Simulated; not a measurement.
# B6Th, a composed functional: a self-consistent calculation at fixed positions

Program: an electronic-structure code (development build), plane waves with its own PAW datasets. The cell is strained, with displaced atoms. It was generated, and needn't be a real material.

## Input

Lengths are in Å, energies in eV and positions fractional. Keys for the starting density, mixing and convergence are left out.

```yaml
crystal:
  lattice:
    - [4.1505, -0.0799, -0.041651]
    - [-0.0799, 4.143695, 0.022907]
    - [-0.041651, 0.022907, 4.111428]
  atoms:
    - { symbol: B, position: [0.199593, 0.500554, 0.495165] }
    - { symbol: B, position: [0.507327, 0.199518, 0.50553] }
    - { symbol: B, position: [0.793444, 0.498899, 0.496013] }
    - { symbol: B, position: [0.491488, 0.796052, 0.493434] }
    - { symbol: B, position: [0.509988, 0.493807, 0.203535] }
    - { symbol: B, position: [0.502607, 0.491714, 0.802653] }
    - { symbol: Th, position: [0.006631, 0.004528, 0.002203] }
kpoints:
  mp_grid: { grid: [4, 4, 5], shift: [0.0, 0.5, 0.0] }
magnetization:
  spin_polarized: false
scf:
  occupations: { method: fermi_dirac, width: 0.0179 }
  lower_state_search: "off"
hamiltonian:
  pseudopotentials: { kind: paw }
  xc: { exchange: { rpw86: 0.34, slater: 0.66 }, correlation: pbe }
basis:
  ecutwfc: 420
```

## Result

- Free energy: -13862.5241 eV per cell, -1980.3606 eV per atom (its zero depends on the PAW datasets)
- Energy extrapolated to zero smearing: -13862.5220 eV per cell
- Valence electrons: 30
- k-points at the start of the run: 40
- Spin: not polarised

Electrons near each atom are the smooth valence density's integral over a sphere (radii in Å: B 1.15, Th 1.40). The spheres may overlap, only waves up to 11 Å⁻¹ are summed, and the values aren't ionic charges.

| Atom | Electrons |
|---|---|
| B 1 | 3.56 |
| B 2 | 3.64 |
| B 3 | 3.68 |
| B 4 | 3.60 |
| B 5 | 3.70 |
| B 6 | 3.60 |
| Th 7 | 8.50 |

Long-wave Fourier components of the smooth valence density, as its integral over the cell times exp(-iG·r), in electrons:

| h k l | d, Å | Re | Im |
|---|---|---|---|
| 1 0 0 | 4.148 | -0.59 | -0.09 |
| 0 1 0 | 4.141 | -0.55 | -0.36 |
| 0 0 1 | 4.111 | -0.53 | -0.24 |
| 1 -1 0 | 2.988 | 4.75 | -0.32 |
| 1 0 -1 | 2.949 | 4.67 | -0.09 |
| 0 1 1 | 2.933 | 4.79 | -0.10 |
| 0 1 -1 | 2.902 | 4.44 | -0.20 |
| 1 0 1 | 2.891 | 4.55 | -0.17 |
| 1 1 0 | 2.876 | 4.63 | -0.27 |
| 1 -1 -1 | 2.443 | 4.17 | -0.03 |
| 1 -1 1 | 2.392 | 3.97 | -0.09 |
| 1 1 -1 | 2.364 | 3.68 | -0.07 |
| 1 1 1 | 2.349 | 3.35 | -0.14 |
| 2 0 0 | 2.074 | 2.72 | -0.25 |

This state isn't known to be the ground state.
